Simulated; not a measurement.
# RhClCu3S3, LDA: a self-consistent calculation at fixed positions

Program: an electronic-structure code (development build), plane waves with its own PAW datasets. The cell is a crystal's, with a point defect. It was generated, and needn't be a real material.

## Input

Lengths are in Å, energies in eV and positions fractional. Keys for the starting density, mixing and convergence are left out.

```yaml
crystal:
  lattice:
    - [3.474236, 2.007064, 3.276328]
    - [-3.510938, 2.021618, 3.306366]
    - [-0.005747, -4.039111, 3.297738]
  atoms:
    - { symbol: Rh, position: [0.254682, 0.265086, 0.245965], spin: 1, spin_axis: [0.95014, 0.05706, 0.30657] }
    - { symbol: Cl, position: [0.586161, 0.581137, 0.561876] }
    - { symbol: Cu, position: [0.759579, 0.191231, 0.779092], spin: 1, spin_axis: [-0.4235, -0.82025, -0.38449] }
    - { symbol: Cu, position: [0.75631, 0.762872, 0.200546], spin: 1, spin_axis: [-0.94579, -0.29421, -0.13753] }
    - { symbol: Cu, position: [0.199209, 0.751822, 0.746385], spin: 1, spin_axis: [-0.32262, 0.47858, -0.81663] }
    - { symbol: S, position: [0.967139, 0.456109, 0.969575] }
    - { symbol: S, position: [0.971498, 0.976604, 0.485234] }
    - { symbol: S, position: [0.460261, 0.941728, 0.974771] }
kpoints:
  mp_grid: { grid: [4, 4, 4], shift: [0.5, 0.0, 0.5] }
magnetization:
  noncollinear: true
  spin_orbit: false
scf:
  occupations: { method: fermi_dirac }
hamiltonian:
  pseudopotentials: { kind: paw }
  xc: lda
basis:
  ecutwfc: 420
```

## Result

- Free energy: -29599.1186 eV per cell, -3699.8898 eV per atom (its zero depends on the PAW datasets)
- Energy extrapolated to zero smearing: -29599.0396 eV per cell
- Valence electrons: 99
- k-points at the start of the run: 64
- Spin: spinor wavefunctions, with every site's spin moment under 0.01 μB

Electrons near each atom are the smooth valence density's integral over a sphere (radii in Å: Rh 1.40, Cl 1.28, Cu 1.40, S 1.32). The spheres may overlap, only waves up to 11 Å⁻¹ are summed, and the values aren't ionic charges.

| Atom | Electrons |
|---|---|
| Rh 1 | 16.11 |
| Cl 2 | 6.35 |
| Cu 3 | 18.99 |
| Cu 4 | 19.06 |
| Cu 5 | 19.11 |
| S 6 | 5.55 |
| S 7 | 5.58 |
| S 8 | 5.51 |

Long-wave Fourier components of the smooth valence density, as its integral over the cell times exp(-iG·r), in electrons:

| h k l | d, Å | Re | Im |
|---|---|---|---|
| 0 1 0 | 5.181 | 6.01 | 7.74 |
| 0 0 1 | 5.167 | 7.65 | 6.62 |
| 1 0 0 | 5.133 | 6.48 | 7.12 |
| 0 1 1 | 3.840 | 1.98 | 3.00 |
| 1 1 0 | 3.823 | 1.66 | 6.54 |
| 1 0 1 | 3.817 | 1.65 | 8.81 |
| 0 1 -1 | 3.501 | 0.70 | -4.47 |
| 1 -1 0 | 3.493 | -0.36 | 3.42 |
| 1 0 -1 | 3.488 | -1.16 | 0.86 |
| 1 1 1 | 3.293 | -16.5 | 54.2 |
| 1 -1 -1 | 2.895 | -7.59 | 51.8 |
| 1 1 -1 | 2.892 | -6.13 | -49.7 |
| 1 -1 1 | 2.892 | -7.54 | -48.1 |
| 0 2 0 | 2.591 | -39.6 | -4.42 |

This state isn't known to be the ground state.
